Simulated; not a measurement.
# V2BiCuO8, PBE: a self-consistent calculation at fixed positions

Program: an electronic-structure code (development build), plane waves with its own PAW datasets. The cell is a known structure type with other elements put in, then strained and with its atoms displaced. It was generated, and needn't be a real material.

## Input

Lengths are in Å, energies in eV and positions fractional. Keys for the starting density, mixing and convergence are left out.

```yaml
crystal:
  lattice:
    - [6.06318, 0.03063, -0.03681]
    - [-2.07589, 5.694733, 0.035143]
    - [-0.200297, -2.080865, 4.49034]
  atoms:
    - { symbol: V, position: [0.047166, 0.61793, 0.411174] }
    - { symbol: V, position: [0.380995, 0.58468, 0.914829] }
    - { symbol: Bi, position: [0.714323, 0.107404, 0.654916] }
    - { symbol: Cu, position: [0.217692, 0.10045, 0.122502] }
    - { symbol: O, position: [0.178288, 0.795562, 0.167677] }
    - { symbol: O, position: [0.95677, 0.840826, 0.620167] }
    - { symbol: O, position: [0.791392, 0.357001, 0.123443] }
    - { symbol: O, position: [0.207608, 0.389311, 0.118718] }
    - { symbol: O, position: [0.48425, 0.344239, 0.645376] }
    - { symbol: O, position: [0.658362, 0.811812, 0.099981] }
    - { symbol: O, position: [0.045797, 0.405024, 0.635369] }
    - { symbol: O, position: [0.374103, 0.794787, 0.688648] }
kpoints:
  mp_grid: { grid: [3, 4, 4], shift: [0.5, 0.5, 0.5] }
magnetization:
  spin_polarized: false
scf:
  occupations: { method: fermi_dirac, width: 0.0292 }
  lower_state_search: "off"
hamiltonian:
  pseudopotentials: { kind: paw }
  xc: pbe
basis:
  ecutwfc: 420
```

## Result

- Free energy: -29384.1370 eV per cell, -2448.6781 eV per atom (its zero depends on the PAW datasets)
- Energy extrapolated to zero smearing: -29384.1234 eV per cell
- Valence electrons: 108
- k-points at the start of the run: 24
- Spin: not polarised

Electrons near each atom are the smooth valence density's integral over a sphere (radii in Å: V 1.40, Bi 1.40, Cu 1.40, O 0.95). The spheres may overlap, only waves up to 11 Å⁻¹ are summed, and the values aren't ionic charges.

| Atom | Electrons |
|---|---|
| V 1 | 13.78 |
| V 2 | 13.44 |
| Bi 3 | 12.60 |
| Cu 4 | 18.76 |
| O 5 | 5.63 |
| O 6 | 5.68 |
| O 7 | 5.61 |
| O 8 | 5.69 |
| O 9 | 5.54 |
| O 10 | 5.60 |
| O 11 | 5.63 |
| O 12 | 5.61 |

Long-wave Fourier components of the smooth valence density, as its integral over the cell times exp(-iG·r), in electrons:

| h k l | d, Å | Re | Im |
|---|---|---|---|
| 1 0 0 | 5.591 | 6.80 | -20.9 |
| 0 1 0 | 5.186 | -1.62 | 0.24 |
| 1 -1 0 | 4.842 | -6.99 | 3.66 |
| 0 0 1 | 4.497 | 7.94 | -1.18 |
| 0 1 -1 | 4.433 | 3.05 | -1.45 |
| 1 0 -1 | 3.908 | 2.52 | -2.14 |
| 1 -1 1 | 3.719 | 2.22 | -1.38 |
| 1 1 -1 | 3.272 | 16.7 | -37.8 |
| 1 1 0 | 3.233 | 1.77 | 4.94 |
| 1 0 1 | 3.204 | -23.3 | -28.6 |
| 1 -1 -1 | 2.990 | 32.6 | 9.94 |
| 2 -1 0 | 2.986 | -15.3 | -24.7 |
| 1 -2 1 | 2.868 | 18.4 | -28.6 |
| 0 1 1 | 2.859 | 2.00 | -7.31 |

This state isn't known to be the ground state.
